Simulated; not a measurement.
# Ti8Cd8, PBE: a self-consistent calculation at fixed positions

Program: an electronic-structure code (development build), plane waves with its own PAW datasets. The cell is disordered. It was generated, and needn't be a real material.

## Input

Lengths are in Å, energies in eV and positions fractional. Keys for the starting density, mixing and convergence are left out.

```yaml
crystal:
  lattice:
    - [6.317867, 0.787377, 0.251914]
    - [0.502707, 7.265638, -0.406237]
    - [-0.29155, -1.050286, 6.924708]
  atoms:
    - { symbol: Ti, position: [0.475566, 0.583468, 0.941773] }
    - { symbol: Ti, position: [0.587174, 0.239971, 0.101717] }
    - { symbol: Ti, position: [0.773855, 0.868129, 0.543178] }
    - { symbol: Ti, position: [0.188115, 0.338427, 0.851761] }
    - { symbol: Ti, position: [0.977836, 0.164286, 0.503952] }
    - { symbol: Ti, position: [0.574715, 0.595806, 0.331578] }
    - { symbol: Ti, position: [0.159064, 0.63932, 0.651074] }
    - { symbol: Ti, position: [0.991195, 0.031237, 0.857796] }
    - { symbol: Cd, position: [0.414405, 0.950347, 0.920639] }
    - { symbol: Cd, position: [0.985494, 0.309914, 0.180516] }
    - { symbol: Cd, position: [0.166507, 0.60637, 0.214564] }
    - { symbol: Cd, position: [0.603896, 0.234627, 0.71186] }
    - { symbol: Cd, position: [0.777663, 0.523911, 0.65787] }
    - { symbol: Cd, position: [0.338757, 0.916545, 0.548525] }
    - { symbol: Cd, position: [0.334763, 0.292787, 0.426368] }
    - { symbol: Cd, position: [0.809182, 0.770955, 0.982854] }
kpoints:
  mp_grid: { grid: [3, 3, 3], shift: [0.5, 0.5, 0.5] }
magnetization:
  spin_polarized: false
scf:
  occupations: { method: fermi_dirac }
  lower_state_search: "off"
hamiltonian:
  pseudopotentials: { kind: paw }
  xc: pbe
basis:
  ecutwfc: 420
```

## Result

- Free energy: -86024.2745 eV per cell, -5376.5172 eV per atom (its zero depends on the PAW datasets)
- Energy extrapolated to zero smearing: -86023.9579 eV per cell
- Valence electrons: 256
- k-points at the start of the run: 14
- Spin: not polarised

Electrons near each atom are the smooth valence density's integral over a sphere (radii in Å: Ti 1.40, Cd 1.40). The spheres may overlap, only waves up to 11 Å⁻¹ are summed, and the values aren't ionic charges.

| Atom | Electrons |
|---|---|
| Ti 1 | 11.02 |
| Ti 2 | 10.86 |
| Ti 3 | 10.88 |
| Ti 4 | 10.91 |
| Ti 5 | 10.92 |
| Ti 6 | 10.89 |
| Ti 7 | 10.85 |
| Ti 8 | 10.95 |
| Cd 9 | 19.05 |
| Cd 10 | 19.06 |
| Cd 11 | 18.95 |
| Cd 12 | 19.17 |
| Cd 13 | 19.13 |
| Cd 14 | 19.05 |
| Cd 15 | 19.01 |
| Cd 16 | 18.93 |

Long-wave Fourier components of the smooth valence density, as its integral over the cell times exp(-iG·r), in electrons:

| h k l | d, Å | Re | Im |
|---|---|---|---|
| 0 1 0 | 7.007 | -13.4 | -9.46 |
| 0 0 1 | 6.857 | -2.94 | 23.7 |
| 1 0 0 | 6.255 | -8.45 | -6.09 |
| 0 1 -1 | 5.503 | 7.85 | -13.8 |
| 1 1 0 | 5.178 | -16.1 | -4.47 |
| 1 0 1 | 4.666 | -15.2 | -4.44 |
| 1 0 -1 | 4.578 | 21.2 | 24.8 |
| 0 1 1 | 4.461 | -4.62 | 34.5 |
| 1 1 -1 | 4.435 | -11.8 | 5.53 |
| 1 -1 0 | 4.282 | -5.20 | -3.08 |
| 1 1 1 | 3.884 | 0.25 | 8.01 |
| 1 -1 1 | 3.884 | 28.8 | 10.3 |
| 0 2 0 | 3.504 | -18.5 | 2.94 |
| 0 0 2 | 3.428 | 13.9 | -11.2 |

This state isn't known to be the ground state.
